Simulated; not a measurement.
# O2ErRb, PBE: a self-consistent calculation at fixed positions

Program: an electronic-structure code (development build), plane waves with its own PAW datasets. The cell is strained, with displaced atoms. It was generated, and needn't be a real material.

## Input

Lengths are in Å, energies in eV and positions fractional. Keys for the starting density, mixing and convergence are left out.

```yaml
crystal:
  lattice:
    - [3.508842, 0.04466, 0.017]
    - [-1.715744, 2.882276, 0.02893]
    - [-1.709665, 1.026885, 6.398524]
  atoms:
    - { symbol: O, position: [0.237783, 0.784193, 0.668019] }
    - { symbol: O, position: [0.785827, 0.223591, 0.326876] }
    - { symbol: Er, position: [0.50104, 0.502767, 0.4928] }
    - { symbol: Rb, position: [0.995633, 0.023782, 0.003623] }
kpoints:
  mp_grid: { grid: [6, 6, 3], shift: [0.0, 0.0, 0.5] }
magnetization:
  spin_polarized: false
scf:
  occupations: { method: fermi_dirac }
  lower_state_search: "off"
hamiltonian:
  pseudopotentials: { kind: paw }
  xc: pbe
basis:
  ecutwfc: 420
```

## Result

- Free energy: -16492.6770 eV per cell, -4123.1692 eV per atom (its zero depends on the PAW datasets)
- Energy extrapolated to zero smearing: -16492.4144 eV per cell
- Valence electrons: 43
- k-points at the start of the run: 56
- Spin: not polarised

Electrons near each atom are the smooth valence density's integral over a sphere (radii in Å: O 0.95, Er 1.40, Rb 1.40). The spheres may overlap, only waves up to 11 Å⁻¹ are summed, and the values aren't ionic charges.

| Atom | Electrons |
|---|---|
| O 1 | 5.66 |
| O 2 | 5.69 |
| Er 3 | 20.25 |
| Rb 4 | 7.54 |

Long-wave Fourier components of the smooth valence density, as its integral over the cell times exp(-iG·r), in electrons:

| h k l | d, Å | Re | Im |
|---|---|---|---|
| 0 0 1 | 6.393 | -17.8 | -1.13 |
| 0 0 2 | 3.196 | 14.3 | 1.00 |
| 1 0 0 | 3.010 | -8.94 | 0.11 |
| 1 -1 -1 | 2.936 | -8.88 | 1.20 |
| 1 0 -1 | 2.878 | 9.70 | 0.22 |
| 0 1 0 | 2.860 | -8.47 | -0.39 |
| 1 -1 0 | 2.832 | 9.48 | 1.24 |
| 0 1 1 | 2.798 | 9.28 | -0.19 |
| 1 0 1 | 2.591 | 23.0 | 0.14 |
| 1 -1 -2 | 2.530 | 22.3 | -0.83 |
| 0 1 -1 | 2.456 | 21.5 | -1.41 |
| 1 0 -2 | 2.357 | -3.73 | 0.78 |
| 0 1 2 | 2.344 | -3.99 | -1.37 |
| 1 -1 1 | 2.342 | -3.81 | -0.43 |

This state isn't known to be the ground state.
